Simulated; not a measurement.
# Li2GePd, r2SCAN: a self-consistent calculation at fixed positions

Program: an electronic-structure code (development build), plane waves with its own PAW datasets. The cell is a known structure type with other elements put in, at an estimated volume. It was generated, and needn't be a real material.

## Input

Lengths are in Å, energies in eV and positions fractional. Keys for the starting density, mixing and convergence are left out.

```yaml
crystal:
  lattice:
    - [0.0, 3.001345, 3.001345]
    - [3.001345, 0.0, 3.001345]
    - [3.001345, 3.001345, 0.0]
  atoms:
    - { symbol: Li, position: [0.25, 0.25, 0.25] }
    - { symbol: Li, position: [0.5, 0.5, 0.5] }
    - { symbol: Ge, position: [0.0, 0.0, 0.0] }
    - { symbol: Pd, position: [0.75, 0.75, 0.75] }
kpoints:
  mp_grid: { grid: [5, 5, 5], shift: [0.0, 0.0, 0.0] }
magnetization:
  spin_polarized: false
scf:
  occupations: { method: methfessel_paxton, width: 0.141 }
  lower_state_search: "off"
hamiltonian:
  pseudopotentials: { kind: paw }
  xc: r2scan
basis:
  ecutwfc: 500
```

## Result

- Free energy: -11701.0677 eV per cell, -2925.2669 eV per atom (its zero depends on the PAW datasets)
- Energy extrapolated to zero smearing: -11701.0681 eV per cell
- Valence electrons: 38
- k-points at the start of the run: 10
- Spin: not polarised

Electrons near each atom are the smooth valence density's integral over a sphere (radii in Å: Li 1.40, Ge 1.40, Pd 1.40). The spheres may overlap, only waves up to 11 Å⁻¹ are summed, and the values aren't ionic charges.

| Atom | Electrons |
|---|---|
| Li 1 | 3.03 |
| Li 2 | 2.99 |
| Ge 3 | 13.10 |
| Pd 4 | 17.48 |

Long-wave Fourier components of the smooth valence density, as the integral over the cell of the density times exp(-iG·r), in electrons:

| h k l | d, Å | Re | Im |
|---|---|---|---|
| 0 0 1 | 3.466 | 8.42 | 10.9 |
| 0 1 0 | 3.466 | 8.42 | 10.9 |
| 1 0 0 | 3.466 | 8.42 | 10.9 |
| 1 1 1 | 3.466 | 8.42 | -10.9 |
| 0 1 1 | 3.001 | -1.99 | 0.00 |
| 1 0 1 | 3.001 | -1.99 | 0.00 |
| 1 1 0 | 3.001 | -1.99 | 0.00 |
| 0 1 -1 | 2.122 | 18.7 | 0.00 |
| 1 0 -1 | 2.122 | 18.7 | 0.00 |
| 1 1 2 | 2.122 | 18.7 | 0.00 |
| 1 2 1 | 2.122 | 18.7 | 0.00 |
| 1 -1 0 | 2.122 | 18.7 | 0.00 |
| 2 1 1 | 2.122 | 18.7 | 0.00 |
| 0 1 2 | 1.810 | 5.27 | -4.83 |

This state isn't known to be the ground state.
